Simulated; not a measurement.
# In2Ge4S8C2, r2SCAN: a self-consistent calculation at fixed positions

Program: an electronic-structure code (development build), plane waves with its own PAW datasets. The cell is a known structure type with other elements put in, then strained and with its atoms displaced. It was generated, and needn't be a real material.

## Input

Lengths are in Å, energies in eV and positions fractional. Keys for the starting density, mixing and convergence are left out.

```yaml
crystal:
  lattice:
    - [0.010536, 3.655721, -0.016416]
    - [8.913122, -1.800372, 0.189253]
    - [-4.07823, 1.859075, -9.302663]
  atoms:
    - { symbol: In, position: [0.346097, 0.116307, 0.432141] }
    - { symbol: In, position: [0.686491, 0.890119, 0.562711] }
    - { symbol: Ge, position: [0.061451, 0.311998, 0.217156] }
    - { symbol: Ge, position: [0.958321, 0.691368, 0.777904] }
    - { symbol: Ge, position: [0.708045, 0.315247, 0.898311] }
    - { symbol: Ge, position: [0.287721, 0.690127, 0.093532] }
    - { symbol: S, position: [0.207431, 0.072846, 0.651028] }
    - { symbol: S, position: [0.779097, 0.926755, 0.346231] }
    - { symbol: S, position: [0.322233, 0.506883, 0.86957] }
    - { symbol: S, position: [0.669395, 0.492335, 0.136737] }
    - { symbol: S, position: [0.100635, 0.17698, 0.972813] }
    - { symbol: S, position: [0.91302, 0.831195, 0.024476] }
    - { symbol: S, position: [0.4471, 0.133482, 0.216545] }
    - { symbol: S, position: [0.523087, 0.853152, 0.784091] }
    - { symbol: C, position: [0.87954, 0.327293, 0.538673] }
    - { symbol: C, position: [0.101967, 0.672295, 0.462247] }
kpoints:
  mp_grid: { grid: [5, 3, 2], shift: [0.5, 0.0, 0.0] }
magnetization:
  spin_polarized: false
scf:
  occupations: { method: fermi_dirac }
  lower_state_search: "off"
hamiltonian:
  pseudopotentials: { kind: paw }
  xc: r2scan
basis:
  ecutwfc: 500
```

## Result

- Free energy: -36172.0583 eV per cell, -2260.7536 eV per atom (its zero depends on the PAW datasets)
- Energy extrapolated to zero smearing: -36171.8674 eV per cell
- Valence electrons: 138
- k-points at the start of the run: 16
- Spin: not polarised

Electrons near each atom are the smooth valence density's integral over a sphere (radii in Å: In 1.40, Ge 1.40, S 1.32, C 1.06). The spheres may overlap, only waves up to 11 Å⁻¹ are summed, and the values aren't ionic charges.

| Atom | Electrons |
|---|---|
| In 1 | 11.88 |
| In 2 | 11.84 |
| Ge 3 | 12.87 |
| Ge 4 | 12.97 |
| Ge 5 | 12.91 |
| Ge 6 | 12.98 |
| S 7 | 5.60 |
| S 8 | 5.60 |
| S 9 | 5.44 |
| S 10 | 5.34 |
| S 11 | 5.38 |
| S 12 | 5.37 |
| S 13 | 5.48 |
| S 14 | 5.46 |
| C 15 | 3.04 |
| C 16 | 3.03 |

Long-wave Fourier components of the smooth valence density, as its integral over the cell times exp(-iG·r), in electrons:

| h k l | d, Å | Re | Im |
|---|---|---|---|
| 0 0 1 | 9.209 | 11.4 | 0.17 |
| 0 1 0 | 8.092 | 5.40 | 0.03 |
| 0 1 -1 | 7.963 | -11.8 | 0.96 |
| 0 1 1 | 5.106 | -41.4 | -0.24 |
| 0 1 -2 | 5.009 | -5.03 | 0.74 |
| 0 0 2 | 4.605 | 2.03 | 0.31 |
| 0 2 -1 | 4.459 | -14.4 | 1.78 |
| 0 2 0 | 4.046 | -25.3 | 0.85 |
| 0 2 -2 | 3.982 | 3.09 | 0.20 |
| 1 0 0 | 3.564 | 7.75 | -1.10 |
| 1 -1 1 | 3.562 | 5.93 | -0.49 |
| 1 0 1 | 3.454 | -11.7 | -1.07 |
| 1 -1 0 | 3.430 | -9.13 | -0.96 |
| 0 1 2 | 3.430 | 22.4 | 0.40 |

This state isn't known to be the ground state.
